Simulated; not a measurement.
# O5NdBaCo2, LDA +U: a self-consistent calculation at fixed positions

Program: an electronic-structure code (development build), plane waves with its own PAW datasets. The cell matches entry 1531212 of the Crystallography Open Database, at 0.988 times its volume per atom.

## Input

Lengths are in Å, energies in eV and positions fractional. Keys for the starting density, mixing and convergence are left out.

```yaml
crystal:
  lattice:
    - [3.94556778, 0.0, 0.0]
    - [0.0, 3.91518118, 0.0]
    - [0.0, 0.0, 7.50362916]
  atoms:
    - { symbol: O, position: [0.0, 0.0, 0.5] }
    - { symbol: O, position: [0.5, 0.0, 0.1971] }
    - { symbol: O, position: [0.5, 0.0, 0.8029] }
    - { symbol: O, position: [0.0, 0.5, 0.1982] }
    - { symbol: O, position: [0.0, 0.5, 0.8018] }
    - { symbol: Nd, position: [0.5, 0.5, 0.0], spin: 3.0 }
    - { symbol: Ba, position: [0.5, 0.5, 0.5] }
    - { symbol: Co, position: [0.0, 0.0, 0.2456], spin: -3.0 }
    - { symbol: Co, position: [0.0, 0.0, 0.7544], spin: 3.0 }
kpoints:
  mp_grid: { grid: [5, 5, 3], shift: [0.5, 0.5, 0.0] }
magnetization:
  spin_polarized: true
scf:
  occupations: { method: fermi_dirac }
hamiltonian:
  pseudopotentials: { kind: paw }
  xc: lda
  hubbard:
    projectors: all-electron-ortho-atomic
    sites:
      - { species: Co, l: d, u_eff: 6.38 }
      - { species: Nd, l: f, u_eff: 3.46 }
basis:
  ecutwfc: 420
```

## Result

- Free energy: -25825.0285 eV per cell, -2869.4476 eV per atom (its zero depends on the PAW datasets)
- Energy extrapolated to zero smearing: -25824.9852 eV per cell
- Valence electrons: 88
- k-points at the start of the run: 38 (the crystal's symmetry wasn't imposed)
- Spin: collinear
- Total spin moment of the cell: about 2.9 μB

Electrons near each atom are the smooth valence density's integral over a sphere (radii in Å: O 0.95, Nd 1.40, Ba 1.40, Co 1.39). The spheres may overlap, only waves up to 11 Å⁻¹ are summed, and the values aren't ionic charges. The spin moments are the program's own, from other spheres that don't overlap.

| Atom | Electrons | Spin moment, μB |
|---|---|---|
| O 1 | 5.68 | -0.01 |
| O 2 | 5.66 | 0.01 |
| O 3 | 5.66 | -0.07 |
| O 4 | 5.66 | 0.01 |
| O 5 | 5.66 | -0.06 |
| Nd 6 | 11.52 | 2.88 |
| Ba 7 | 7.37 | 0.00 |
| Co 8 | 17.03 | -2.30 |
| Co 9 | 17.03 | 2.29 |

Long-wave Fourier components of the smooth valence density, as the integral over the cell of the density times exp(-iG·r), in electrons:

| h k l | d, Å | Re | Im |
|---|---|---|---|
| 0 0 1 | 7.504 | 6.40 | 0.00 |
| 1 0 0 | 3.946 | 19.0 | 0.00 |
| 0 1 0 | 3.915 | 19.1 | 0.00 |
| 0 0 2 | 3.752 | -25.1 | 0.00 |
| 1 0 1 | 3.492 | -7.68 | 0.00 |
| 1 0 -1 | 3.492 | -7.68 | 0.00 |
| 0 1 1 | 3.471 | -7.53 | 0.00 |
| 0 1 -1 | 3.471 | -7.53 | 0.00 |
| 1 1 0 | 2.779 | 19.9 | 0.00 |
| 1 -1 0 | 2.779 | 19.9 | 0.00 |
| 1 0 2 | 2.719 | -28.0 | 0.00 |
| 1 0 -2 | 2.719 | -28.0 | 0.00 |
| 0 1 2 | 2.709 | -27.8 | 0.00 |
| 0 1 -2 | 2.709 | -27.8 | 0.00 |

This state isn't known to be the ground state. An open f shell has many self-consistent states, and a run often ends in a higher one.
